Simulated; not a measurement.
# Ba4W2Ni2O12, a composed functional: a self-consistent calculation at fixed positions

Program: an electronic-structure code (development build), plane waves with its own PAW datasets. The cell is disordered. It was generated, and needn't be a real material.

## Input

Lengths are in Å, energies in eV and positions fractional. Keys for the starting density, mixing and convergence are left out.

```yaml
crystal:
  lattice:
    - [7.52512, -0.648054, -0.395169]
    - [-0.753367, 5.798746, -0.493648]
    - [0.546438, -0.155652, 6.824705]
  atoms:
    - { symbol: Ba, position: [0.812, 0.867921, 0.676576], spin: 0.0 }
    - { symbol: Ba, position: [0.232544, 0.702932, 0.187683], spin: 0.0 }
    - { symbol: Ba, position: [0.622658, 0.50873, 0.289732], spin: 0.0 }
    - { symbol: Ba, position: [0.493272, 0.115184, 0.90028], spin: 0.0 }
    - { symbol: W, position: [0.969542, 0.410369, 0.694162], spin: 1.0 }
    - { symbol: W, position: [0.319045, 0.158265, 0.498804], spin: 1.0 }
    - { symbol: Ni, position: [0.050947, 0.224307, 0.0028], spin: 2.0 }
    - { symbol: Ni, position: [0.148, 0.830433, 0.817821], spin: 2.0 }
    - { symbol: O, position: [0.295235, 0.289583, 0.15865], spin: 0.0 }
    - { symbol: O, position: [0.336216, 0.742891, 0.551804], spin: 0.0 }
    - { symbol: O, position: [0.394685, 0.526268, 0.66115], spin: 0.0 }
    - { symbol: O, position: [0.124249, 0.099653, 0.246356], spin: 0.0 }
    - { symbol: O, position: [0.918844, 0.817489, 0.252405], spin: 0.0 }
    - { symbol: O, position: [0.239992, 0.347661, 0.787523], spin: 0.0 }
    - { symbol: O, position: [0.743317, 0.920662, 0.173691], spin: 0.0 }
    - { symbol: O, position: [0.543276, 0.924196, 0.336145], spin: 0.0 }
    - { symbol: O, position: [0.118413, 0.817548, 0.528668], spin: 0.0 }
    - { symbol: O, position: [0.832389, 0.37982, 0.008248], spin: 0.0 }
    - { symbol: O, position: [0.592932, 0.436961, 0.664892], spin: 0.0 }
    - { symbol: O, position: [0.956529, 0.591541, 0.420305], spin: 0.0 }
kpoints:
  mp_grid: { grid: [3, 3, 3], shift: [0.5, 0.5, 0.5] }
magnetization:
  spin_polarized: true
scf:
  occupations: { method: fermi_dirac }
hamiltonian:
  pseudopotentials: { kind: paw }
  xc:
    exchange: { pbe: { weight: 1.0, kappa: 0.763, mu: 0.1407 } }
    correlation: lda
basis:
  ecutwfc: 420
```

## Result

- Free energy: -62915.2226 eV per cell, -3145.7611 eV per atom (its zero depends on the PAW datasets)
- Energy extrapolated to zero smearing: -62915.0175 eV per cell
- Valence electrons: 176
- k-points at the start of the run: 14
- Spin: collinear
- Total spin moment of the cell: about 0.8 μB

Electrons near each atom are the smooth valence density's integral over a sphere (radii in Å: Ba 1.40, W 1.40, Ni 1.38, O 0.95). The spheres may overlap, only waves up to 11 Å⁻¹ are summed, and the values aren't ionic charges. The spin moments are the program's own, from other spheres that don't overlap.

| Atom | Electrons | Spin moment, μB |
|---|---|---|
| Ba 1 | 7.52 | 0.01 |
| Ba 2 | 7.57 | 0.00 |
| Ba 3 | 7.52 | -0.01 |
| Ba 4 | 7.50 | -0.01 |
| W 5 | 12.11 | 0.55 |
| W 6 | 12.08 | -0.61 |
| Ni 7 | 17.68 | 0.22 |
| Ni 8 | 17.67 | 0.24 |
| O 9 | 5.63 | 0.00 |
| O 10 | 5.50 | 0.03 |
| O 11 | 5.53 | -0.01 |
| O 12 | 5.51 | -0.01 |
| O 13 | 5.45 | 0.05 |
| O 14 | 5.58 | 0.01 |
| O 15 | 5.41 | 0.09 |
| O 16 | 5.48 | 0.07 |
| O 17 | 5.61 | 0.05 |
| O 18 | 5.53 | 0.02 |
| O 19 | 5.56 | 0.00 |
| O 20 | 5.58 | -0.02 |

Long-wave Fourier components of the smooth valence density, as its integral over the cell times exp(-iG·r), in electrons:

| h k l | d, Å | Re | Im |
|---|---|---|---|
| 1 0 0 | 7.398 | 26.0 | -30.7 |
| 0 0 1 | 6.802 | -0.37 | 11.9 |
| 0 1 0 | 5.703 | 2.93 | -4.05 |
| 1 -1 0 | 5.048 | 5.61 | -11.8 |
| 1 0 1 | 5.020 | 30.6 | 9.64 |
| 1 0 -1 | 4.994 | 6.66 | -7.03 |
| 0 1 -1 | 4.636 | 5.34 | -12.0 |
| 1 -1 1 | 4.271 | 7.18 | 3.40 |
| 0 1 1 | 4.146 | 8.45 | -31.4 |
| 1 1 0 | 4.124 | -2.50 | -8.40 |
| 1 -1 -1 | 3.866 | -5.02 | 30.1 |
| 2 0 0 | 3.699 | 2.84 | -10.2 |
| 1 1 -1 | 3.657 | 4.88 | -24.4 |
| 2 -1 0 | 3.444 | -13.0 | -0.32 |

This state isn't known to be the ground state.
